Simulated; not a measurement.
# Tl2Tm2, PBE: a self-consistent calculation at fixed positions

Program: an electronic-structure code (development build), plane waves with its own PAW datasets. The cell matches entry 1539722 of the Crystallography Open Database, at 0.984 times its volume per atom.

## Input

Lengths are in Å, energies in eV and positions fractional. Keys for the starting density, mixing and convergence are left out.

```yaml
crystal:
  lattice:
    - [3.80799282, 3.80799282, 0.0]
    - [0.0, 3.80799282, 3.80799282]
    - [3.80799282, 0.0, 3.80799282]
  atoms:
    - { symbol: Tl, position: [0.0, 0.0, 0.0], spin: 0.0 }
    - { symbol: Tl, position: [0.5, 0.5, 0.5], spin: 0.0 }
    - { symbol: Tm, position: [0.25, 0.25, 0.25], spin: 2.0 }
    - { symbol: Tm, position: [0.75, 0.75, 0.75], spin: -2.0 }
kpoints:
  mp_grid: { grid: [4, 4, 4], shift: [0.0, 0.0, 0.0] }
magnetization:
  spin_polarized: true
scf:
  occupations: { method: fermi_dirac, width: 0.0356 }
hamiltonian:
  pseudopotentials: { kind: paw }
  xc: pbe
basis:
  ecutwfc: 420
```

## Result

- Free energy: -48713.0760 eV per cell, -12178.2690 eV per atom (its zero depends on the PAW datasets)
- Energy extrapolated to zero smearing: -48713.0483 eV per cell
- Valence electrons: 72
- k-points at the start of the run: 36 (the crystal's symmetry wasn't imposed)
- Spin: collinear
- Total spin moment of the cell: about 0.0 μB

Electrons near each atom are the smooth valence density's integral over a sphere (radii in Å: Tl 1.40, Tm 1.40). The spheres may overlap, only waves up to 11 Å⁻¹ are summed, and the values aren't ionic charges. The spin moments are the program's own, from other spheres that don't overlap.

| Atom | Electrons | Spin moment, μB |
|---|---|---|
| Tl 1 | 11.42 | 0.00 |
| Tl 2 | 11.42 | 0.00 |
| Tm 3 | 20.80 | 1.27 |
| Tm 4 | 20.80 | -1.27 |

Long-wave Fourier components of the smooth valence density, as its integral over the cell times exp(-iG·r), in electrons:

| h k l | d, Å | Re | Im |
|---|---|---|---|
| 0 1 1 | 3.808 | -18.1 | 0.00 |
| 1 0 1 | 3.808 | -18.1 | 0.00 |
| 1 1 0 | 3.808 | -18.1 | 0.00 |
| 1 2 1 | 2.693 | 41.6 | 0.00 |
| 2 1 1 | 2.693 | 41.6 | 0.00 |
| 0 1 -1 | 2.693 | 41.6 | 0.00 |
| 1 0 -1 | 2.693 | 41.6 | 0.00 |
| 1 1 2 | 2.693 | 41.6 | 0.00 |
| 1 -1 0 | 2.693 | 41.6 | 0.00 |
| 0 0 2 | 2.199 | -16.7 | 0.00 |
| 0 2 0 | 2.199 | -16.7 | 0.00 |
| 2 0 0 | 2.199 | -16.7 | 0.00 |
| 2 2 2 | 2.199 | -16.7 | 0.00 |
| 0 2 2 | 1.904 | 29.1 | 0.00 |

A later search on this cell and these settings reached a state 1.9 meV per atom lower, so the state above isn't the ground state. An open f shell has many self-consistent states, and a run often ends in a higher one.
